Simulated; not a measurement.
# YTe, PBE: a self-consistent calculation at fixed positions

Program: an electronic-structure code (development build), plane waves with its own PAW datasets. The cell is a known structure type with other elements put in, then strained and with its atoms displaced. It was generated, and needn't be a real material.

## Input

Lengths are in Å, energies in eV and positions fractional. Keys for the starting density, mixing and convergence are left out.

```yaml
crystal:
  lattice:
    - [-0.009072, 3.113444, 3.117604]
    - [3.097291, 0.001865, 3.106667]
    - [3.098219, 3.103434, 0.000937]
  atoms:
    - { symbol: "Y", position: [0.982244, 0.963144, 0.069885] }
    - { symbol: Te, position: [0.41188, 0.55942, 0.509363] }
kpoints:
  mp_grid: { grid: [5, 5, 5], shift: [0.5, 0.5, 0.5] }
magnetization:
  spin_polarized: false
scf:
  occupations: { method: fermi_dirac }
  lower_state_search: "off"
hamiltonian:
  pseudopotentials: { kind: paw }
  xc: pbe
basis:
  ecutwfc: 420
```

## Result

- Free energy: -10830.7691 eV per cell, -5415.3845 eV per atom (its zero depends on the PAW datasets)
- Energy extrapolated to zero smearing: -10830.7413 eV per cell
- Valence electrons: 27
- k-points at the start of the run: 63
- Spin: not polarised

Electrons near each atom are the smooth valence density's integral over a sphere (radii in Å: Y 1.40, Te 1.40). The spheres may overlap, only waves up to 11 Å⁻¹ are summed, and the values aren't ionic charges.

| Atom | Electrons |
|---|---|
| Y 1 | 8.93 |
| Te 2 | 14.31 |

Long-wave Fourier components of the smooth valence density, as its integral over the cell times exp(-iG·r), in electrons:

| h k l | d, Å | Re | Im |
|---|---|---|---|
| 1 0 0 | 3.599 | -2.98 | -5.06 |
| 1 1 1 | 3.585 | -4.53 | -1.93 |
| 0 0 1 | 3.584 | -5.16 | -2.06 |
| 0 1 0 | 3.583 | -3.97 | 5.45 |
| 1 1 0 | 3.112 | 14.7 | 3.58 |
| 1 0 1 | 3.107 | 13.6 | 2.81 |
| 0 1 1 | 3.102 | 14.1 | -5.16 |
| 2 1 1 | 2.203 | 8.67 | 4.29 |
| 1 0 -1 | 2.200 | 8.46 | 5.69 |
| 1 -1 0 | 2.198 | 7.41 | 5.01 |
| 0 1 -1 | 2.195 | 9.06 | 0.01 |
| 1 2 1 | 2.193 | 9.92 | -1.23 |
| 1 1 2 | 2.193 | 9.59 | -1.28 |
| 2 1 0 | 1.880 | -1.74 | -2.59 |

This state isn't known to be the ground state.
